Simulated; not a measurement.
# S2Rb, a composed functional: a self-consistent calculation at fixed positions

Program: an electronic-structure code (development build), plane waves with its own PAW datasets. The cell is a crystal's, with a point defect. It was generated, and needn't be a real material.

## Input

Lengths are in Å, energies in eV and positions fractional. Keys for the starting density, mixing and convergence are left out.

```yaml
crystal:
  lattice:
    - [2.030578, 3.467657, 0.047025]
    - [-2.093515, 3.503993, -0.015798]
    - [0.140811, -2.289494, 7.975876]
  atoms:
    - { symbol: S, position: [0.219841, 0.262931, 0.687392] }
    - { symbol: S, position: [0.769459, 0.768319, 0.304499] }
    - { symbol: Rb, position: [0.9813, 0.98641, 0.984843] }
kpoints:
  mp_grid: { grid: [5, 5, 3], shift: [0.0, 0.5, 0.0] }
magnetization:
  spin_polarized: false
scf:
  occupations: { method: fermi_dirac }
  lower_state_search: "off"
hamiltonian:
  pseudopotentials: { kind: paw }
  xc: { exchange: r2scan, correlation: pbe }
basis:
  ecutwfc: 500
```

## Result

- Free energy: -5086.3269 eV per cell, -1695.4423 eV per atom (its zero depends on the PAW datasets)
- Energy extrapolated to zero smearing: -5086.1726 eV per cell
- Valence electrons: 21
- k-points at the start of the run: 38
- Spin: not polarised

Electrons near each atom are the smooth valence density's integral over a sphere (radii in Å: S 1.32, Rb 1.40). The spheres may overlap, only waves up to 11 Å⁻¹ are summed, and the values aren't ionic charges.

| Atom | Electrons |
|---|---|
| S 1 | 4.85 |
| S 2 | 4.82 |
| Rb 3 | 7.48 |

Long-wave Fourier components of the smooth valence density, as its integral over the cell times exp(-iG·r), in electrons:

| h k l | d, Å | Re | Im |
|---|---|---|---|
| 0 0 1 | 7.983 | 3.75 | 0.64 |
| 0 0 2 | 3.992 | -0.13 | 0.75 |
| 0 1 0 | 3.526 | 5.06 | 0.41 |
| 1 0 0 | 3.498 | 5.92 | 0.60 |
| 0 1 -1 | 3.447 | -0.96 | 0.68 |
| 1 1 -1 | 3.445 | 6.06 | 0.44 |
| 1 1 0 | 3.355 | -1.27 | 1.34 |
| 1 0 -1 | 3.350 | -1.14 | 0.06 |
| 1 0 1 | 3.076 | 8.83 | 1.18 |
| 0 1 1 | 3.042 | 9.01 | 0.41 |
| 1 1 -2 | 3.000 | 8.49 | -0.45 |
| 0 1 -2 | 2.896 | 6.90 | -0.85 |
| 1 1 1 | 2.831 | 5.89 | 1.03 |
| 1 0 -2 | 2.796 | 6.07 | -0.30 |

This state isn't known to be the ground state.
